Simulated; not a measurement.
# Pr3InO, a composed functional: a self-consistent calculation at fixed positions

Program: an electronic-structure code (development build), plane waves with its own PAW datasets. The cell matches entry 2215687 of the Crystallography Open Database, at 0.990 times its volume per atom.

## Input

Lengths are in Å, energies in eV and positions fractional. Keys for the starting density, mixing and convergence are left out.

```yaml
crystal:
  lattice:
    - [4.96484464, 0.0, 0.0]
    - [0.0, 4.96484464, 0.0]
    - [0.0, 0.0, 4.96484464]
  atoms:
    - { symbol: Pr, position: [0.0, 0.5, 0.5] }
    - { symbol: Pr, position: [0.5, 0.0, 0.5] }
    - { symbol: Pr, position: [0.5, 0.5, 0.0] }
    - { symbol: In, position: [0.0, 0.0, 0.0] }
    - { symbol: O, position: [0.5, 0.5, 0.5] }
kpoints:
  mp_grid: { grid: [4, 4, 4], shift: [0.0, 0.0, 0.0] }
magnetization:
  spin_polarized: false
scf:
  occupations: { method: fermi_dirac }
  lower_state_search: "off"
hamiltonian:
  pseudopotentials: { kind: paw }
  xc: { exchange: slater, correlation: lyp }
basis:
  ecutwfc: 420
```

## Result

- Free energy: -25985.4042 eV per cell, -5197.0808 eV per atom (its zero depends on the PAW datasets)
- Energy extrapolated to zero smearing: -25984.8262 eV per cell
- Valence electrons: 58
- k-points at the start of the run: 10
- Spin: not polarised

Electrons near each atom are the smooth valence density's integral over a sphere (radii in Å: Pr 1.40, In 1.40, O 0.95). The spheres may overlap, only waves up to 11 Å⁻¹ are summed, and the values aren't ionic charges.

| Atom | Electrons |
|---|---|
| Pr 1 | 10.49 |
| Pr 2 | 10.49 |
| Pr 3 | 10.49 |
| In 4 | 11.52 |
| O 5 | 5.61 |

Long-wave Fourier components of the smooth valence density, as its integral over the cell times exp(-iG·r), in electrons:

| h k l | d, Å | Re | Im |
|---|---|---|---|
| 0 0 1 | 4.965 | -4.08 | 0.00 |
| 0 1 0 | 4.965 | -4.08 | 0.00 |
| 1 0 0 | 4.965 | -4.08 | 0.00 |
| 0 1 1 | 3.511 | 6.61 | 0.00 |
| 0 1 -1 | 3.511 | 6.61 | 0.00 |
| 1 0 1 | 3.511 | 6.61 | 0.00 |
| 1 0 -1 | 3.511 | 6.61 | 0.00 |
| 1 1 0 | 3.511 | 6.61 | 0.00 |
| 1 -1 0 | 3.511 | 6.61 | 0.00 |
| 1 1 1 | 2.866 | 18.5 | 0.00 |
| 1 1 -1 | 2.866 | 18.5 | 0.00 |
| 1 -1 1 | 2.866 | 18.5 | 0.00 |
| 1 -1 -1 | 2.866 | 18.5 | 0.00 |
| 0 0 2 | 2.482 | 22.2 | 0.00 |

This state isn't known to be the ground state.
